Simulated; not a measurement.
# Cd2AuCu, PBE: a self-consistent calculation at fixed positions

Program: an electronic-structure code (development build), plane waves with its own PAW datasets. The cell is a known structure type with other elements put in, then strained and with its atoms displaced. It was generated, and needn't be a real material.

## Input

Lengths are in Å, energies in eV and positions fractional. Keys for the starting density, mixing and convergence are left out.

```yaml
crystal:
  lattice:
    - [-0.020392, 3.449068, 3.437617]
    - [3.416911, -0.005542, 3.422767]
    - [3.414151, 3.431457, -0.002781]
  atoms:
    - { symbol: Cd, position: [0.32657, 0.15782, 0.298914] }
    - { symbol: Cd, position: [0.721711, 0.778068, 0.682671] }
    - { symbol: Au, position: [0.995733, 0.924646, 0.094236] }
    - { symbol: Cu, position: [0.502545, 0.464714, 0.548798] }
kpoints:
  mp_grid: { grid: [5, 5, 5], shift: [0.0, 0.0, 0.5] }
magnetization:
  spin_polarized: false
scf:
  occupations: { method: fermi_dirac, width: 0.0188 }
  lower_state_search: "off"
hamiltonian:
  pseudopotentials: { kind: paw }
  xc: pbe
basis:
  ecutwfc: 420
```

## Result

- Free energy: -36282.0545 eV per cell, -9070.5136 eV per atom (its zero depends on the PAW datasets)
- Energy extrapolated to zero smearing: -36282.0534 eV per cell
- Valence electrons: 78
- k-points at the start of the run: 63
- Spin: not polarised

Electrons near each atom are the smooth valence density's integral over a sphere (radii in Å: Cd 1.40, Au 1.40, Cu 1.40). The spheres may overlap, only waves up to 11 Å⁻¹ are summed, and the values aren't ionic charges.

| Atom | Electrons |
|---|---|
| Cd 1 | 18.75 |
| Cd 2 | 18.94 |
| Au 3 | 17.91 |
| Cu 4 | 18.23 |

Long-wave Fourier components of the smooth valence density, as its integral over the cell times exp(-iG·r), in electrons:

| h k l | d, Å | Re | Im |
|---|---|---|---|
| 1 0 0 | 3.985 | -11.9 | 2.18 |
| 0 1 0 | 3.962 | 8.26 | 5.26 |
| 0 0 1 | 3.958 | -14.7 | -3.76 |
| 1 1 1 | 3.954 | 7.82 | 1.38 |
| 1 0 1 | 3.443 | 3.32 | -9.82 |
| 1 1 0 | 3.432 | -2.60 | 7.97 |
| 0 1 1 | 3.426 | 0.09 | -10.4 |
| 1 -1 0 | 2.437 | 37.3 | -13.1 |
| 2 1 1 | 2.435 | 40.4 | -2.93 |
| 1 0 -1 | 2.431 | 42.3 | 4.46 |
| 0 1 -1 | 2.426 | 32.2 | 17.1 |
| 1 1 2 | 2.420 | 36.4 | -8.16 |
| 1 2 1 | 2.418 | 43.0 | 11.9 |
| 2 0 1 | 2.081 | 11.5 | -3.98 |

This state isn't known to be the ground state.
